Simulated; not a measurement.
# BeCo, PBE: a self-consistent calculation at fixed positions

Program: an electronic-structure code (development build), plane waves with its own PAW datasets. The cell matches entry 9008806 of the Crystallography Open Database, at 0.980 times its volume per atom.

## Input

Lengths are in Å, energies in eV and positions fractional. Keys for the starting density, mixing and convergence are left out.

```yaml
crystal:
  lattice:
    - [2.588186, 0.0, 0.0]
    - [0.0, 2.588186, 0.0]
    - [0.0, 0.0, 2.588186]
  atoms:
    - { symbol: Be, position: [0.0, 0.0, 0.0] }
    - { symbol: Co, position: [0.5, 0.5, 0.5] }
kpoints:
  mp_grid: { grid: [7, 7, 7], shift: [0.0, 0.0, 0.0] }
magnetization:
  spin_polarized: false
scf:
  occupations: { method: fermi_dirac }
  lower_state_search: "off"
hamiltonian:
  pseudopotentials: { kind: paw }
  xc: pbe
basis:
  ecutwfc: 420
```

## Result

- Free energy: -5219.5464 eV per cell, -2609.7732 eV per atom (its zero depends on the PAW datasets)
- Energy extrapolated to zero smearing: -5219.5130 eV per cell
- Valence electrons: 19
- k-points at the start of the run: 20
- Spin: not polarised

Electrons near each atom are the smooth valence density's integral over a sphere (radii in Å: Be 1.31, Co 1.39). The spheres may overlap, only waves up to 11 Å⁻¹ are summed, and the values aren't ionic charges.

| Atom | Electrons |
|---|---|
| Be 1 | 2.67 |
| Co 2 | 17.23 |

Long-wave Fourier components of the smooth valence density, as its integral over the cell times exp(-iG·r), in electrons:

| h k l | d, Å | Re | Im |
|---|---|---|---|
| 0 0 1 | 2.588 | -11.2 | 0.00 |
| 0 1 0 | 2.588 | -11.2 | 0.00 |
| 1 0 0 | 2.588 | -11.2 | 0.00 |
| 0 1 1 | 1.830 | 8.77 | 0.00 |
| 0 1 -1 | 1.830 | 8.77 | 0.00 |
| 1 0 1 | 1.830 | 8.77 | 0.00 |
| 1 0 -1 | 1.830 | 8.77 | 0.00 |
| 1 1 0 | 1.830 | 8.77 | 0.00 |
| 1 -1 0 | 1.830 | 8.77 | 0.00 |
| 1 1 1 | 1.494 | -7.11 | 0.00 |
| 1 1 -1 | 1.494 | -7.11 | 0.00 |
| 1 -1 1 | 1.494 | -7.11 | 0.00 |
| 1 -1 -1 | 1.494 | -7.11 | 0.00 |
| 0 0 2 | 1.294 | 5.67 | 0.00 |

This state isn't known to be the ground state.
